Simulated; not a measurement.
# Mn3ZnN, r2SCAN: a self-consistent calculation at fixed positions

Program: an electronic-structure code (development build), plane waves with its own PAW datasets. The cell is strained, with displaced atoms. It was generated, and needn't be a real material.

## Input

Lengths are in Å, energies in eV and positions fractional. Keys for the starting density, mixing and convergence are left out.

```yaml
crystal:
  lattice:
    - [4.037759, 0.013968, 0.059541]
    - [0.013968, 3.898791, 0.028199]
    - [0.059541, 0.028199, 4.055047]
  atoms:
    - { symbol: Mn, position: [0.006472, 0.510307, 0.507636] }
    - { symbol: Mn, position: [0.491438, 0.001433, 0.498713] }
    - { symbol: Mn, position: [0.499021, 0.491941, 0.992127] }
    - { symbol: Zn, position: [0.013962, 0.993503, 0.998292] }
    - { symbol: "N", position: [0.505048, 0.510931, 0.510865] }
kpoints:
  mp_grid: { grid: [5, 5, 5], shift: [0.5, 0.5, 0.5] }
magnetization:
  spin_polarized: false
scf:
  occupations: { method: methfessel_paxton, width: 0.1985 }
  lower_state_search: "off"
hamiltonian:
  pseudopotentials: { kind: paw }
  xc: r2scan
basis:
  ecutwfc: 500
```

## Result

- Free energy: -15420.0325 eV per cell, -3084.0065 eV per atom (its zero depends on the PAW datasets)
- Energy extrapolated to zero smearing: -15420.0319 eV per cell
- Valence electrons: 62
- k-points at the start of the run: 63
- Spin: not polarised

Electrons near each atom are the smooth valence density's integral over a sphere (radii in Å: Mn 1.40, Zn 1.40, N 1.02). The spheres may overlap, only waves up to 11 Å⁻¹ are summed, and the values aren't ionic charges.

| Atom | Electrons |
|---|---|
| Mn 1 | 14.61 |
| Mn 2 | 14.80 |
| Mn 3 | 14.60 |
| Zn 4 | 11.25 |
| N 5 | 5.07 |

Long-wave Fourier components of the smooth valence density, as its integral over the cell times exp(-iG·r), in electrons:

| h k l | d, Å | Re | Im |
|---|---|---|---|
| 0 0 1 | 4.053 | -6.29 | 1.47 |
| 1 0 0 | 4.036 | -6.31 | -1.96 |
| 0 1 0 | 3.898 | -6.13 | 0.72 |
| 1 0 1 | 2.903 | 1.31 | 0.00 |
| 0 1 1 | 2.830 | 1.24 | -2.17 |
| 1 0 -1 | 2.819 | 1.25 | 0.15 |
| 1 1 0 | 2.814 | 1.31 | 0.47 |
| 1 -1 0 | 2.795 | 1.22 | -2.23 |
| 0 1 -1 | 2.790 | 1.28 | 0.24 |
| 1 1 1 | 2.345 | 30.4 | 0.25 |
| 1 -1 1 | 2.312 | 30.1 | -0.31 |
| 1 -1 -1 | 2.290 | 29.8 | -0.99 |
| 1 1 -1 | 2.279 | 29.8 | -0.44 |
| 0 0 2 | 2.027 | 31.3 | 0.02 |

This state isn't known to be the ground state.
